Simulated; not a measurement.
# PdF6Cs2, a composed functional: a self-consistent calculation at fixed positions

Program: an electronic-structure code (development build), plane waves with its own PAW datasets. The cell is a known structure type with other elements put in, at an estimated volume. It was generated, and needn't be a real material.

## Input

Lengths are in Å, energies in eV and positions fractional. Keys for the starting density, mixing and convergence are left out.

```yaml
crystal:
  lattice:
    - [6.32545733, 0.0, 0.0]
    - [-3.16272816, 5.47800917, 0.0]
    - [0.0, 0.0, 4.97620119]
  atoms:
    - { symbol: Pd, position: [0.0, 0.0, 0.0] }
    - { symbol: F, position: [0.3027, 0.15135, 0.2165] }
    - { symbol: F, position: [0.84865, 0.15135, 0.2165] }
    - { symbol: F, position: [0.84865, 0.6973, 0.2165] }
    - { symbol: F, position: [0.15135, 0.3027, 0.7835] }
    - { symbol: F, position: [0.15135, 0.84865, 0.7835] }
    - { symbol: F, position: [0.6973, 0.84865, 0.7835] }
    - { symbol: Cs, position: [0.3333, 0.6667, 0.30027] }
    - { symbol: Cs, position: [0.6667, 0.3333, 0.69973] }
kpoints:
  mp_grid: { grid: [4, 4, 4], shift: [0.0, 0.0, 0.5] }
magnetization:
  spin_polarized: false
scf:
  occupations: { method: gaussian, width: 0.0898 }
  lower_state_search: "off"
hamiltonian:
  pseudopotentials: { kind: paw }
  xc: { exchange: { b88: 0.46, pbe: 0.54 }, correlation: pbesol }
basis:
  ecutwfc: 420
```

## Result

- Free energy: -23239.4724 eV per cell, -2582.1636 eV per atom (its zero depends on the PAW datasets)
- Energy extrapolated to zero smearing: -23239.4724 eV per cell
- Valence electrons: 78
- k-points at the start of the run: 20
- Spin: not polarised

Electrons near each atom are the smooth valence density's integral over a sphere (radii in Å: Pd 1.40, F 0.96, Cs 1.40). The spheres may overlap, only waves up to 11 Å⁻¹ are summed, and the values aren't ionic charges.

| Atom | Electrons |
|---|---|
| Pd 1 | 17.65 |
| F 2 | 6.65 |
| F 3 | 6.65 |
| F 4 | 6.65 |
| F 5 | 6.65 |
| F 6 | 6.65 |
| F 7 | 6.65 |
| Cs 8 | 6.70 |
| Cs 9 | 6.70 |

Long-wave Fourier components of the smooth valence density, as the integral over the cell of the density times exp(-iG·r), in electrons:

| h k l | d, Å | Re | Im |
|---|---|---|---|
| 1 0 0 | 5.478 | 20.1 | 0.00 |
| 0 1 0 | 5.478 | 20.1 | 0.00 |
| 1 -1 0 | 5.478 | 20.0 | 0.00 |
| 0 0 1 | 4.976 | 19.3 | 0.00 |
| 0 1 1 | 3.683 | 15.2 | 0.00 |
| 0 1 -1 | 3.683 | 17.2 | 0.00 |
| 1 0 1 | 3.683 | 17.2 | 0.00 |
| 1 0 -1 | 3.683 | 15.2 | 0.00 |
| 1 -1 1 | 3.683 | 15.2 | 0.00 |
| 1 -1 -1 | 3.683 | 17.2 | 0.00 |
| 1 1 0 | 3.163 | 8.04 | 0.00 |
| 2 -1 0 | 3.163 | 8.04 | 0.00 |
| 1 -2 0 | 3.163 | 8.04 | 0.00 |
| 2 0 0 | 2.739 | -6.86 | 0.00 |

This state isn't known to be the ground state.
